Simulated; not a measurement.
# Rh2Bi2, r2SCAN: a self-consistent calculation at fixed positions

Program: an electronic-structure code (development build), plane waves with its own PAW datasets. The cell matches entry 9008914 of the Crystallography Open Database, at 0.996 times its volume per atom.

## Input

Lengths are in Å, energies in eV and positions fractional. Keys for the starting density, mixing and convergence are left out.

```yaml
crystal:
  lattice:
    - [4.088996, 0.0, 0.0]
    - [-2.044498, 3.541177, 0.0]
    - [0.0, 0.0, 5.656079]
  atoms:
    - { symbol: Rh, position: [0.0, 0.0, 0.0] }
    - { symbol: Rh, position: [0.0, 0.0, 0.5] }
    - { symbol: Bi, position: [0.33333, 0.66667, 0.25] }
    - { symbol: Bi, position: [0.66666, 0.33333, 0.75] }
kpoints:
  mp_grid: { grid: [5, 5, 3], shift: [0.0, 0.0, 0.5] }
magnetization:
  spin_polarized: false
scf:
  occupations: { method: methfessel_paxton, width: 0.043 }
  lower_state_search: "off"
hamiltonian:
  pseudopotentials: { kind: paw }
  xc: r2scan
basis:
  ecutwfc: 500
```

## Result

- Free energy: -37653.4062 eV per cell, -9413.3515 eV per atom (its zero depends on the PAW datasets)
- Energy extrapolated to zero smearing: -37653.4058 eV per cell
- Valence electrons: 64
- k-points at the start of the run: 10
- Spin: not polarised

Electrons near each atom are the smooth valence density's integral over a sphere (radii in Å: Rh 1.40, Bi 1.40). The spheres may overlap, only waves up to 11 Å⁻¹ are summed, and the values aren't ionic charges.

| Atom | Electrons |
|---|---|
| Rh 1 | 16.42 |
| Rh 2 | 16.42 |
| Bi 3 | 12.98 |
| Bi 4 | 12.98 |

Long-wave Fourier components of the smooth valence density, as its integral over the cell times exp(-iG·r), in electrons:

| h k l | d, Å | Re | Im |
|---|---|---|---|
| 1 0 0 | 3.541 | 15.1 | 0.00 |
| 1 -1 0 | 3.541 | 15.1 | 0.00 |
| 0 1 0 | 3.541 | 15.1 | 0.00 |
| 1 0 1 | 3.001 | -13.6 | 0.00 |
| 1 0 -1 | 3.001 | 13.6 | 0.00 |
| 1 -1 1 | 3.001 | 13.6 | 0.00 |
| 1 -1 -1 | 3.001 | -13.6 | 0.00 |
| 0 1 1 | 3.001 | 13.6 | 0.00 |
| 0 1 -1 | 3.001 | -13.6 | 0.00 |
| 0 0 2 | 2.828 | 5.69 | 0.00 |
| 0 1 2 | 2.210 | 20.7 | 0.00 |
| 0 1 -2 | 2.210 | 20.7 | 0.00 |
| 1 0 2 | 2.210 | 20.7 | 0.00 |
| 1 0 -2 | 2.210 | 20.7 | 0.00 |

This state isn't known to be the ground state.
